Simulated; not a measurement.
# Fe4Ti4O12, PBE +U: a self-consistent calculation at fixed positions

Program: an electronic-structure code (development build), plane waves with its own PAW datasets. The cell matches entry 1011033 of the Crystallography Open Database, at 0.991 times its volume per atom.

## Input

Lengths are in Å, energies in eV and positions fractional. Keys for the starting density, mixing and convergence are left out.

```yaml
crystal:
  lattice:
    - [5.50237423, 0.0, 0.0]
    - [3.16938749, 4.49790186, 0.0]
    - [6.33877498, 3.28782809, 8.37343734]
  atoms:
    - { symbol: Fe, position: [0.358, 0.358, 0.179] }
    - { symbol: Fe, position: [0.358, 0.358, 0.679] }
    - { symbol: Fe, position: [0.642, 0.642, 0.321] }
    - { symbol: Fe, position: [0.642, 0.642, 0.821] }
    - { symbol: Ti, position: [0.142, 0.142, 0.071] }
    - { symbol: Ti, position: [0.142, 0.142, 0.571] }
    - { symbol: Ti, position: [0.858, 0.858, 0.429] }
    - { symbol: Ti, position: [0.858, 0.858, 0.929] }
    - { symbol: O, position: [0.555, 0.945, 0.125] }
    - { symbol: O, position: [0.555, 0.945, 0.625] }
    - { symbol: O, position: [0.25, 0.555, 0.4725] }
    - { symbol: O, position: [0.25, 0.555, 0.9725] }
    - { symbol: O, position: [0.945, 0.25, 0.2775] }
    - { symbol: O, position: [0.945, 0.25, 0.7775] }
    - { symbol: O, position: [0.445, 0.055, 0.375] }
    - { symbol: O, position: [0.445, 0.055, 0.875] }
    - { symbol: O, position: [0.75, 0.445, 0.0275] }
    - { symbol: O, position: [0.75, 0.445, 0.5275] }
    - { symbol: O, position: [0.055, 0.75, 0.2225] }
    - { symbol: O, position: [0.055, 0.75, 0.7225] }
kpoints:
  mp_grid: { grid: [4, 4, 2], shift: [0.5, 0.5, 0.5] }
magnetization:
  spin_polarized: true
scf:
  occupations: { method: fermi_dirac }
hamiltonian:
  pseudopotentials: { kind: paw }
  xc: pbe
  hubbard:
    projectors: all-electron-ortho-atomic
    sites:
      - { species: Fe, l: d, u_eff: 3.46 }
      - { species: Ti, l: d, u_eff: 1.07 }
basis:
  ecutwfc: 420
```

## Result

- Free energy: -34734.4646 eV per cell, -1736.7232 eV per atom (its zero depends on the PAW datasets)
- Energy extrapolated to zero smearing: -34734.4601 eV per cell
- Valence electrons: 184
- k-points at the start of the run: 16 (the crystal's symmetry wasn't imposed)
- Spin: collinear
- Total spin moment of the cell: about 0.0 μB

Electrons near each atom are the smooth valence density's integral over a sphere (radii in Å: Fe 1.40, Ti 1.40, O 0.95). The spheres may overlap, only waves up to 11 Å⁻¹ are summed, and the values aren't ionic charges. The spin moments are the program's own, from other spheres that don't overlap.

| Atom | Electrons | Spin moment, μB |
|---|---|---|
| Fe 1 | 15.93 | -3.24 |
| Fe 2 | 15.93 | 3.24 |
| Fe 3 | 15.93 | -3.24 |
| Fe 4 | 15.93 | 3.24 |
| Ti 5 | 11.52 | -0.01 |
| Ti 6 | 11.52 | 0.01 |
| Ti 7 | 11.52 | -0.01 |
| Ti 8 | 11.52 | 0.01 |
| O 9 | 5.75 | -0.04 |
| O 10 | 5.75 | 0.04 |
| O 11 | 5.75 | -0.01 |
| O 12 | 5.75 | 0.01 |
| O 13 | 5.75 | -0.03 |
| O 14 | 5.75 | 0.03 |
| O 15 | 5.75 | -0.04 |
| O 16 | 5.75 | 0.04 |
| O 17 | 5.75 | -0.01 |
| O 18 | 5.75 | 0.01 |
| O 19 | 5.75 | -0.03 |
| O 20 | 5.75 | 0.03 |

Long-wave Fourier components of the smooth valence density, as its integral over the cell times exp(-iG·r), in electrons:

| h k l | d, Å | Re | Im |
|---|---|---|---|
| 1 1 2 | 4.660 | 15.2 | 0.00 |
| 1 0 0 | 4.187 | -10.7 | 0.00 |
| 0 1 0 | 4.187 | -10.7 | 0.00 |
| 0 0 2 | 4.187 | -10.7 | 0.00 |
| 0 1 2 | 3.716 | -24.0 | 0.00 |
| 1 0 2 | 3.716 | -24.1 | 0.00 |
| 1 1 0 | 3.716 | -24.1 | 0.00 |
| 1 2 2 | 2.734 | -57.6 | 0.00 |
| 2 1 2 | 2.734 | -58.1 | 0.00 |
| 1 1 4 | 2.734 | -57.8 | 0.00 |
| 1 -1 0 | 2.534 | 42.6 | 0.00 |
| 1 0 -2 | 2.534 | 42.5 | 0.00 |
| 0 1 -2 | 2.534 | 42.5 | 0.00 |
| 1 2 4 | 2.358 | 3.81 | 0.00 |

This state isn't known to be the ground state.
